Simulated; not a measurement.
# Nb2P2Se2Rb3I3O9, r2SCAN: a self-consistent calculation at fixed positions

Program: an electronic-structure code (development build), plane waves with its own PAW datasets. The cell is a stack of two films. It was generated, and needn't be a real material.

## Input

Lengths are in Å, energies in eV and positions fractional. Keys for the starting density, mixing and convergence are left out.

```yaml
crystal:
  lattice:
    - [4.578751, 0.00561, 0.035387]
    - [0.004794, 3.964072, 0.003841]
    - [0.158547, 0.020138, 20.793897]
  atoms:
    - { symbol: Nb, position: [0.974735, 0.608999, 0.094827] }
    - { symbol: Nb, position: [0.477365, 0.092693, 0.232699] }
    - { symbol: P, position: [0.696668, 0.101914, 0.033193] }
    - { symbol: P, position: [0.25021, 0.110742, 0.033209] }
    - { symbol: Se, position: [0.46767, 0.598802, 0.142602] }
    - { symbol: Se, position: [0.977507, 0.106184, 0.184005] }
    - { symbol: Rb, position: [0.180371, 0.511421, 0.44861] }
    - { symbol: Rb, position: [0.174623, 0.518241, 0.685996] }
    - { symbol: Rb, position: [0.176811, 0.514678, 0.922314] }
    - { symbol: I, position: [0.674483, 0.023683, 0.331919] }
    - { symbol: I, position: [0.68468, 0.017041, 0.568584] }
    - { symbol: I, position: [0.679502, 0.012864, 0.803196] }
    - { symbol: O, position: [0.678317, 0.008142, 0.44866] }
    - { symbol: O, position: [0.679416, 0.015573, 0.685528] }
    - { symbol: O, position: [0.681143, 0.015043, 0.923305] }
    - { symbol: O, position: [0.168335, 0.026487, 0.329959] }
    - { symbol: O, position: [0.182162, 0.012734, 0.56661] }
    - { symbol: O, position: [0.173028, 0.013759, 0.803263] }
    - { symbol: O, position: [0.674264, 0.518515, 0.330759] }
    - { symbol: O, position: [0.685969, 0.508473, 0.564769] }
    - { symbol: O, position: [0.68186, 0.519969, 0.804844] }
kpoints:
  mp_grid: { grid: [4, 5, 1], shift: [0.0, 0.0, 0.0] }
magnetization:
  spin_polarized: false
scf:
  occupations: { method: fermi_dirac }
  lower_state_search: "off"
hamiltonian:
  pseudopotentials: { kind: paw }
  xc: r2scan
basis:
  ecutwfc: 500
```

## Result

- Free energy: -59119.6657 eV per cell, -2815.2222 eV per atom (its zero depends on the PAW datasets)
- Energy extrapolated to zero smearing: -59119.5577 eV per cell
- Valence electrons: 200
- k-points at the start of the run: 11
- Spin: not polarised

Electrons near each atom are the smooth valence density's integral over a sphere (radii in Å: Nb 1.40, P 1.39, Se 1.40, Rb 1.40, I 1.40, O 0.95). The spheres may overlap, only waves up to 11 Å⁻¹ are summed, and the values aren't ionic charges.

| Atom | Electrons |
|---|---|
| Nb 1 | 11.42 |
| Nb 2 | 11.66 |
| P 3 | 4.71 |
| P 4 | 4.85 |
| Se 5 | 15.37 |
| Se 6 | 15.38 |
| Rb 7 | 7.48 |
| Rb 8 | 7.48 |
| Rb 9 | 7.52 |
| I 10 | 15.51 |
| I 11 | 14.96 |
| I 12 | 14.98 |
| O 13 | 5.43 |
| O 14 | 5.43 |
| O 15 | 5.41 |
| O 16 | 5.52 |
| O 17 | 5.50 |
| O 18 | 5.50 |
| O 19 | 5.75 |
| O 20 | 5.74 |
| O 21 | 5.74 |

Long-wave Fourier components of the smooth valence density, as its integral over the cell times exp(-iG·r), in electrons:

| h k l | d, Å | Re | Im |
|---|---|---|---|
| 0 0 1 | 20.792 | 0.32 | -19.1 |
| 0 0 2 | 10.396 | -21.0 | -13.7 |
| 0 0 3 | 6.931 | -23.9 | 2.84 |
| 0 0 4 | 5.198 | -17.4 | -23.1 |
| 1 0 0 | 4.578 | -15.5 | 32.0 |
| 1 0 1 | 4.486 | 2.49 | -11.1 |
| 1 0 -1 | 4.457 | 14.3 | -13.1 |
| 1 0 2 | 4.214 | 1.00 | -13.6 |
| 1 0 -2 | 4.167 | 16.6 | 0.66 |
| 0 0 5 | 4.158 | 10.5 | 31.6 |
| 0 1 0 | 3.964 | 38.9 | -7.07 |
| 0 1 1 | 3.895 | -19.7 | 4.01 |
| 0 1 -1 | 3.893 | -11.1 | 3.97 |
| 1 0 3 | 3.847 | -4.62 | -9.11 |

This state isn't known to be the ground state.
